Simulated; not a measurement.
# Cr2O2Br2, r2SCAN +U: a self-consistent calculation at fixed positions

Program: an electronic-structure code (development build), plane waves with its own PAW datasets. The cell is strained, with displaced atoms. It was generated, and needn't be a real material.

## Input

Lengths are in Å, energies in eV and positions fractional. Keys for the starting density, mixing and convergence are left out.

```yaml
crystal:
  lattice:
    - [3.964424, 0.028974, -0.14491]
    - [0.024242, 3.273408, 0.022477]
    - [-0.313603, 0.058139, 8.27276]
  atoms:
    - { symbol: Cr, position: [0.225752, 0.25809, 0.094474], spin: 3.0 }
    - { symbol: Cr, position: [0.737428, 0.755208, 0.894734], spin: 3.0 }
    - { symbol: O, position: [0.27034, 0.730635, 0.954242], spin: 0.0 }
    - { symbol: O, position: [0.764888, 0.21367, 0.035805], spin: 0.0 }
    - { symbol: Br, position: [0.251725, 0.736434, 0.330177], spin: 0.0 }
    - { symbol: Br, position: [0.771801, 0.226998, 0.688218], spin: 0.0 }
kpoints:
  mp_grid: { grid: [5, 6, 2], shift: [0.0, 0.0, 0.5] }
magnetization:
  spin_polarized: true
scf:
  occupations: { method: fermi_dirac, width: 0.1021 }
hamiltonian:
  pseudopotentials: { kind: paw }
  xc: r2scan
  hubbard:
    projectors: all-electron-ortho-atomic
    sites: [{ species: Cr, l: d, u: 5.3, j: 0.96 }]
basis:
  ecutwfc: 500
```

## Result

- Free energy: -13489.0719 eV per cell, -2248.1786 eV per atom (its zero depends on the PAW datasets)
- Energy extrapolated to zero smearing: -13489.0719 eV per cell
- Valence electrons: 54
- k-points at the start of the run: 30
- Spin: collinear
- Total spin moment of the cell: about 6.0 μB

Electrons near each atom are the smooth valence density's integral over a sphere (radii in Å: Cr 1.40, O 0.95, Br 1.40). The spheres may overlap, only waves up to 11 Å⁻¹ are summed, and the values aren't ionic charges. The spin moments are the program's own, from other spheres that don't overlap.

| Atom | Electrons | Spin moment, μB |
|---|---|---|
| Cr 1 | 13.62 | 2.33 |
| Cr 2 | 13.77 | 2.36 |
| O 3 | 5.81 | 0.03 |
| O 4 | 5.84 | 0.04 |
| Br 5 | 6.16 | -0.01 |
| Br 6 | 6.28 | 0.00 |

Long-wave Fourier components of the smooth valence density, as its integral over the cell times exp(-iG·r), in electrons:

| h k l | d, Å | Re | Im |
|---|---|---|---|
| 0 0 1 | 8.255 | 26.8 | 1.35 |
| 0 0 2 | 4.128 | 10.2 | 1.73 |
| 1 0 0 | 3.956 | 1.15 | 0.10 |
| 1 0 -1 | 3.676 | 16.8 | 1.34 |
| 1 0 1 | 3.468 | -15.3 | -0.96 |
| 0 1 0 | 3.273 | 0.54 | 0.12 |
| 0 1 1 | 3.058 | -7.53 | 0.03 |
| 0 1 -1 | 3.027 | 8.12 | -1.33 |
| 1 0 -2 | 2.969 | 8.66 | 1.41 |
| 1 0 2 | 2.755 | -8.71 | -3.83 |
| 0 0 3 | 2.752 | 5.41 | -0.79 |
| 0 1 2 | 2.583 | -22.6 | -1.29 |
| 0 1 -2 | 2.546 | 22.7 | -0.52 |
| 1 1 0 | 2.541 | -4.47 | -0.52 |

This state isn't known to be the ground state.
